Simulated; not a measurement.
# MnCl2Ca2O2, r2SCAN: a self-consistent calculation at fixed positions

Program: an electronic-structure code (development build), plane waves with its own PAW datasets. The cell is a known structure type with other elements put in, at an estimated volume. It was generated, and needn't be a real material.

## Input

Lengths are in Å, energies in eV and positions fractional. Keys for the starting density, mixing and convergence are left out.

```yaml
crystal:
  lattice:
    - [0.0, 3.82469813, 0.0]
    - [3.82469813, 0.0, 0.0]
    - [1.91234857, 1.91234857, -7.43190827]
  atoms:
    - { symbol: Mn, position: [0.5, 0.5, 0.0] }
    - { symbol: Cl, position: [0.31738, 0.31738, 0.36524] }
    - { symbol: Cl, position: [0.68262, 0.68262, 0.63476] }
    - { symbol: Ca, position: [0.10434, 0.10434, 0.79132] }
    - { symbol: Ca, position: [0.89566, 0.89566, 0.20868] }
    - { symbol: O, position: [0.5, 0.0, 0.0] }
    - { symbol: O, position: [0.0, 0.5, 0.0] }
kpoints:
  mp_grid: { grid: [5, 5, 3], shift: [0.0, 0.0, 0.0] }
magnetization:
  spin_polarized: false
scf:
  occupations: { method: gaussian, width: 0.0462 }
  lower_state_search: "off"
hamiltonian:
  pseudopotentials: { kind: paw }
  xc: r2scan
basis:
  ecutwfc: 500
```

## Result

- Free energy: -10861.6815 eV per cell, -1551.6688 eV per atom (its zero depends on the PAW datasets)
- Energy extrapolated to zero smearing: -10861.6775 eV per cell
- Valence electrons: 61
- k-points at the start of the run: 24
- Spin: not polarised

Electrons near each atom are the smooth valence density's integral over a sphere (radii in Å: Mn 1.40, Cl 1.28, Ca 1.40, O 0.95). The spheres may overlap, only waves up to 11 Å⁻¹ are summed, and the values aren't ionic charges.

| Atom | Electrons |
|---|---|
| Mn 1 | 15.41 |
| Cl 2 | 6.28 |
| Cl 3 | 6.28 |
| Ca 4 | 8.50 |
| Ca 5 | 8.50 |
| O 6 | 5.80 |
| O 7 | 5.80 |

Long-wave Fourier components of the smooth valence density, as its integral over the cell times exp(-iG·r), in electrons:

| h k l | d, Å | Re | Im |
|---|---|---|---|
| 0 0 1 | 7.432 | 21.8 | 0.00 |
| 0 0 2 | 3.716 | 9.35 | 0.00 |
| 0 1 0 | 3.704 | -4.89 | 0.00 |
| 0 1 1 | 3.704 | -4.89 | 0.00 |
| 1 0 0 | 3.704 | -4.89 | 0.00 |
| 1 0 1 | 3.704 | -4.89 | 0.00 |
| 0 1 2 | 3.028 | -7.92 | 0.00 |
| 0 1 -1 | 3.028 | -7.92 | 0.00 |
| 1 0 2 | 3.028 | -7.92 | 0.00 |
| 1 0 -1 | 3.028 | -7.92 | 0.00 |
| 1 1 1 | 2.704 | 17.4 | 0.00 |
| 1 -1 0 | 2.704 | 17.4 | 0.00 |
| 1 1 0 | 2.541 | 0.24 | 0.00 |
| 1 1 2 | 2.541 | 0.24 | 0.00 |

This state isn't known to be the ground state.
